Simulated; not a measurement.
# Pd3Tl3Y3, r2SCAN: a self-consistent calculation at fixed positions

Program: an electronic-structure code (development build), plane waves with its own PAW datasets. The cell is a slab in vacuum. It was generated, and needn't be a real material.

## Input

Lengths are in Å, energies in eV and positions fractional. Keys for the starting density, mixing and convergence are left out.

```yaml
crystal:
  lattice:
    - [7.896422, 0.0, 0.0]
    - [3.971904, 6.873939, 0.0]
    - [0.0, 0.0, 19.08560933]
  atoms:
    - { symbol: Pd, position: [0.993272, 0.997136, 0.44536173] }
    - { symbol: Tl, position: [0.238869, 0.749073, 0.55463827] }
    - { symbol: Tl, position: [0.751508, 0.015247, 0.54966564] }
    - { symbol: Tl, position: [0.044446, 0.239984, 0.54248794] }
    - { symbol: Pd, position: [0.383083, 0.317165, 0.54859329] }
    - { symbol: Pd, position: [0.684389, 0.675484, 0.55441288] }
    - { symbol: "Y", position: [0.577607, 0.399226, 0.45553944] }
    - { symbol: "Y", position: [0.419197, 0.988651, 0.4486796] }
    - { symbol: "Y", position: [0.02402, 0.574551, 0.44584012] }
kpoints:
  mp_grid: { grid: [3, 3, 1], shift: [0.0, 0.0, 0.0] }
magnetization:
  spin_polarized: false
scf:
  occupations: { method: fermi_dirac }
  lower_state_search: "off"
hamiltonian:
  pseudopotentials: { kind: paw }
  xc: r2scan
efield:
  axis: 3
  dipole_correction: true
  amplitude: -0.217
basis:
  ecutwfc: 500
```

## Result

- Free energy: -66909.3216 eV per cell, -7434.3691 eV per atom (its zero depends on the PAW datasets)
- Energy extrapolated to zero smearing: -66909.1522 eV per cell
- Valence electrons: 126
- k-points at the start of the run: 5
- Spin: not polarised

Electrons near each atom are the smooth valence density's integral over a sphere (radii in Å: Pd 1.40, Tl 1.40, Y 1.40). The spheres may overlap, only waves up to 11 Å⁻¹ are summed, and the values aren't ionic charges.

| Atom | Electrons |
|---|---|
| Pd 1 | 17.20 |
| Tl 2 | 11.27 |
| Tl 3 | 11.34 |
| Tl 4 | 11.29 |
| Pd 5 | 17.27 |
| Pd 6 | 17.09 |
| Y 7 | 8.74 |
| Y 8 | 8.65 |
| Y 9 | 8.64 |

Long-wave Fourier components of the smooth valence density, as the integral over the cell of the density times exp(-iG·r), in electrons:

| h k l | d, Å | Re | Im |
|---|---|---|---|
| 0 0 1 | 19.086 | -118 | 7.16 |
| 0 0 2 | 9.543 | 94.6 | -13.4 |
| 0 1 0 | 6.874 | 7.93 | -1.78 |
| 1 1 0 | 6.857 | 5.04 | 6.70 |
| 1 0 0 | 6.837 | 2.48 | 0.10 |
| 0 1 1 | 6.467 | -8.04 | -2.56 |
| 0 1 -1 | 6.467 | -6.54 | 6.87 |
| 1 1 1 | 6.454 | -5.01 | -11.1 |
| 1 1 -1 | 6.454 | -4.29 | -1.45 |
| 1 0 1 | 6.437 | -3.23 | -6.72 |
| 1 0 -1 | 6.437 | -1.15 | 6.52 |
| 0 0 3 | 6.362 | -62.7 | 17.8 |
| 0 1 2 | 5.578 | 6.71 | 5.51 |
| 0 1 -2 | 5.578 | 4.40 | -11.8 |

This state isn't known to be the ground state.
